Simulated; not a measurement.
# O, PBE: a self-consistent calculation at fixed positions

Program: an electronic-structure code (development build), plane waves with its own PAW datasets. The system is an isolated atom, molecule or cluster in a periodic box.

## Input

Lengths are in Å, energies in eV and positions fractional. Keys for the starting density, mixing and convergence are left out.

```yaml
crystal:
  lattice:
    - [9.416838, 0.0, 0.0]
    - [0.0, 7.964371, 0.0]
    - [0.0, 0.0, 7.519756]
  atoms:
    - { symbol: O, position: [0.67541, 0.111761, 0.359443] }
kpoints:
  mp_grid: { grid: [1, 1, 1], shift: [0.0, 0.0, 0.0] }
magnetization:
  spin_polarized: false
scf:
  occupations: { method: fermi_dirac }
  lower_state_search: "off"
hamiltonian:
  pseudopotentials: { kind: paw }
  xc: pbe
basis:
  ecutwfc: 420
```

## Result

- Free energy: -560.3388 eV per cell, -560.3388 eV per atom (its zero depends on the PAW datasets)
- Energy extrapolated to zero smearing: -560.1479 eV per cell
- Valence electrons: 6
- k-points at the start of the run: 1
- Spin: not polarised

Electrons near each atom are the smooth valence density's integral over a sphere (radii in Å: O 0.95). The spheres may overlap, only waves up to 11 Å⁻¹ are summed, and the values aren't ionic charges.

| Atom | Electrons |
|---|---|
| O 1 | 5.00 |

Long-wave Fourier components of the smooth valence density, as its integral over the cell times exp(-iG·r), in electrons:

| h k l | d, Å | Re | Im |
|---|---|---|---|
| 1 0 0 | 9.417 | -2.60 | 5.14 |
| 0 1 0 | 7.964 | 4.33 | -3.67 |
| 0 0 1 | 7.520 | -3.58 | -4.36 |
| 1 1 0 | 6.081 | 1.26 | 5.31 |
| 1 -1 0 | 6.081 | -5.03 | 2.12 |
| 1 0 1 | 5.876 | 5.29 | -1.18 |
| 1 0 -1 | 5.876 | -2.18 | -4.96 |
| 0 1 1 | 5.468 | -5.25 | -0.96 |
| 0 1 -1 | 5.468 | 0.08 | 5.34 |
| 1 1 1 | 4.728 | 3.11 | -4.09 |
| 1 1 -1 | 4.728 | -4.62 | -2.26 |
| 1 -1 1 | 4.728 | 4.55 | 2.39 |
| 1 -1 -1 | 4.728 | 1.46 | -4.93 |
| 2 0 0 | 4.708 | -3.04 | -4.14 |

This state isn't known to be the ground state.
